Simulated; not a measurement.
# Sr2Fe2O4, PBE: a self-consistent calculation at fixed positions

Program: an electronic-structure code (development build), plane waves with its own PAW datasets. The cell matches entry 4124111 of the Crystallography Open Database, at 1.048 times its volume per atom.

## Input

Lengths are in Å, energies in eV and positions fractional. Keys for the starting density, mixing and convergence are left out.

```yaml
crystal:
  lattice:
    - [4.05408287, 4.05408287, 0.0]
    - [0.0, 4.05408287, 3.52967192]
    - [4.05408287, 0.0, 3.52967192]
  atoms:
    - { symbol: Sr, position: [0.25, 0.25, 0.25] }
    - { symbol: Sr, position: [0.75, 0.75, 0.75] }
    - { symbol: Fe, position: [0.0, 0.0, 0.0] }
    - { symbol: Fe, position: [0.5, 0.5, 0.5] }
    - { symbol: O, position: [0.25, 0.75, 0.25] }
    - { symbol: O, position: [0.75, 0.25, 0.75] }
    - { symbol: O, position: [0.25, 0.25, 0.75] }
    - { symbol: O, position: [0.75, 0.75, 0.25] }
kpoints:
  mp_grid: { grid: [4, 4, 4], shift: [0.0, 0.5, 0.5] }
magnetization:
  spin_polarized: true
scf:
  occupations: { method: fermi_dirac }
hamiltonian:
  pseudopotentials: { kind: paw }
  xc: pbe
basis:
  ecutwfc: 420
```

## Result

- Free energy: -18324.4680 eV per cell, -2290.5585 eV per atom (its zero depends on the PAW datasets)
- Energy extrapolated to zero smearing: -18324.4023 eV per cell
- Valence electrons: 76
- k-points at the start of the run: 11
- Spin: collinear
- Total spin moment of the cell: about 6.8 μB

Electrons near each atom are the smooth valence density's integral over a sphere (radii in Å: Sr 1.40, Fe 1.40, O 0.95). The spheres may overlap, only waves up to 11 Å⁻¹ are summed, and the values aren't ionic charges. The spin moments are the program's own, from other spheres that don't overlap.

| Atom | Electrons | Spin moment, μB |
|---|---|---|
| Sr 1 | 8.08 | -0.01 |
| Sr 2 | 8.08 | -0.01 |
| Fe 3 | 15.61 | 2.96 |
| Fe 4 | 15.61 | 2.96 |
| O 5 | 5.63 | 0.14 |
| O 6 | 5.63 | 0.14 |
| O 7 | 5.63 | 0.14 |
| O 8 | 5.63 | 0.14 |

Long-wave Fourier components of the smooth valence density, as its integral over the cell times exp(-iG·r), in electrons:

| h k l | d, Å | Re | Im |
|---|---|---|---|
| 1 0 1 | 4.054 | 13.4 | 0.00 |
| 1 1 0 | 4.054 | 13.4 | 0.00 |
| 0 1 1 | 3.530 | 33.1 | 0.00 |
| 0 1 -1 | 2.867 | 13.4 | 0.00 |
| 2 1 1 | 2.867 | 13.4 | 0.00 |
| 1 0 -1 | 2.662 | 28.9 | 0.00 |
| 1 1 2 | 2.662 | 28.9 | 0.00 |
| 1 2 1 | 2.662 | 28.9 | 0.00 |
| 1 -1 0 | 2.662 | 28.9 | 0.00 |
| 0 0 2 | 2.225 | -1.23 | 0.00 |
| 0 2 0 | 2.225 | -1.23 | 0.00 |
| 2 0 0 | 2.225 | -1.23 | 0.00 |
| 2 2 2 | 2.225 | -1.23 | 0.00 |
| 2 0 2 | 2.027 | 34.2 | 0.00 |

This state isn't known to be the ground state.
